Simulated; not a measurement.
# Bi2K2F12, PBE: a self-consistent calculation at fixed positions

Program: an electronic-structure code (development build), plane waves with its own PAW datasets. The cell is disordered. It was generated, and needn't be a real material.

## Input

Lengths are in Å, energies in eV and positions fractional. Keys for the starting density, mixing and convergence are left out.

```yaml
crystal:
  lattice:
    - [6.489792, -0.118183, -0.219803]
    - [0.05682, 7.15125, -1.248173]
    - [0.419955, 0.556572, 6.720609]
  atoms:
    - { symbol: Bi, position: [0.631091, 0.909186, 0.596977] }
    - { symbol: Bi, position: [0.107426, 0.009409, 0.731368] }
    - { symbol: K, position: [0.49112, 0.109764, 0.122069] }
    - { symbol: K, position: [0.450943, 0.418486, 0.647406] }
    - { symbol: F, position: [0.064327, 0.506337, 0.155461] }
    - { symbol: F, position: [0.279427, 0.754417, 0.470788] }
    - { symbol: F, position: [0.559308, 0.710567, 0.966583] }
    - { symbol: F, position: [0.866571, 0.223881, 0.538871] }
    - { symbol: F, position: [0.807064, 0.787975, 0.113089] }
    - { symbol: F, position: [0.898743, 0.533428, 0.493769] }
    - { symbol: F, position: [0.900967, 0.025437, 0.314088] }
    - { symbol: F, position: [0.871659, 0.327545, 0.27405] }
    - { symbol: F, position: [0.852093, 0.544308, 0.946426] }
    - { symbol: F, position: [0.045868, 0.640838, 0.738867] }
    - { symbol: F, position: [0.985483, 0.783676, 0.40968] }
    - { symbol: F, position: [0.082895, 0.897324, 0.10061] }
kpoints:
  mp_grid: { grid: [3, 3, 3], shift: [0.0, 0.5, 0.0] }
magnetization:
  spin_polarized: false
scf:
  occupations: { method: fermi_dirac, width: 0.0379 }
  lower_state_search: "off"
hamiltonian:
  pseudopotentials: { kind: paw }
  xc: pbe
basis:
  ecutwfc: 420
```

## Result

- Free energy: -37542.3970 eV per cell, -2346.3998 eV per atom (its zero depends on the PAW datasets)
- Energy extrapolated to zero smearing: -37542.3186 eV per cell
- Valence electrons: 132
- k-points at the start of the run: 14
- Spin: not polarised

Electrons near each atom are the smooth valence density's integral over a sphere (radii in Å: Bi 1.40, K 1.40, F 0.96). The spheres may overlap, only waves up to 11 Å⁻¹ are summed, and the values aren't ionic charges.

| Atom | Electrons |
|---|---|
| Bi 1 | 12.43 |
| Bi 2 | 12.42 |
| K 3 | 7.78 |
| K 4 | 7.78 |
| F 5 | 6.39 |
| F 6 | 6.54 |
| F 7 | 6.50 |
| F 8 | 6.54 |
| F 9 | 6.40 |
| F 10 | 6.41 |
| F 11 | 6.48 |
| F 12 | 6.42 |
| F 13 | 6.40 |
| F 14 | 6.47 |
| F 15 | 6.47 |
| F 16 | 6.50 |

Long-wave Fourier components of the smooth valence density, as its integral over the cell times exp(-iG·r), in electrons:

| h k l | d, Å | Re | Im |
|---|---|---|---|
| 0 1 0 | 7.231 | 10.2 | 23.3 |
| 0 0 1 | 6.727 | -13.3 | 0.72 |
| 1 0 0 | 6.492 | 30.5 | 16.5 |
| 0 1 -1 | 5.160 | -1.35 | 3.94 |
| 1 -1 0 | 4.835 | -6.75 | -8.62 |
| 1 1 0 | 4.826 | -1.82 | 2.64 |
| 1 0 1 | 4.735 | 3.95 | -13.1 |
| 0 1 1 | 4.720 | -8.79 | 3.75 |
| 1 0 -1 | 4.611 | -14.3 | 9.17 |
| 1 -1 1 | 4.083 | 12.0 | -1.21 |
| 1 1 -1 | 3.998 | -20.8 | -6.59 |
| 1 1 1 | 3.850 | -8.37 | -3.14 |
| 1 -1 -1 | 3.786 | 8.02 | -21.5 |
| 0 2 0 | 3.615 | 9.00 | 4.18 |

This state isn't known to be the ground state.
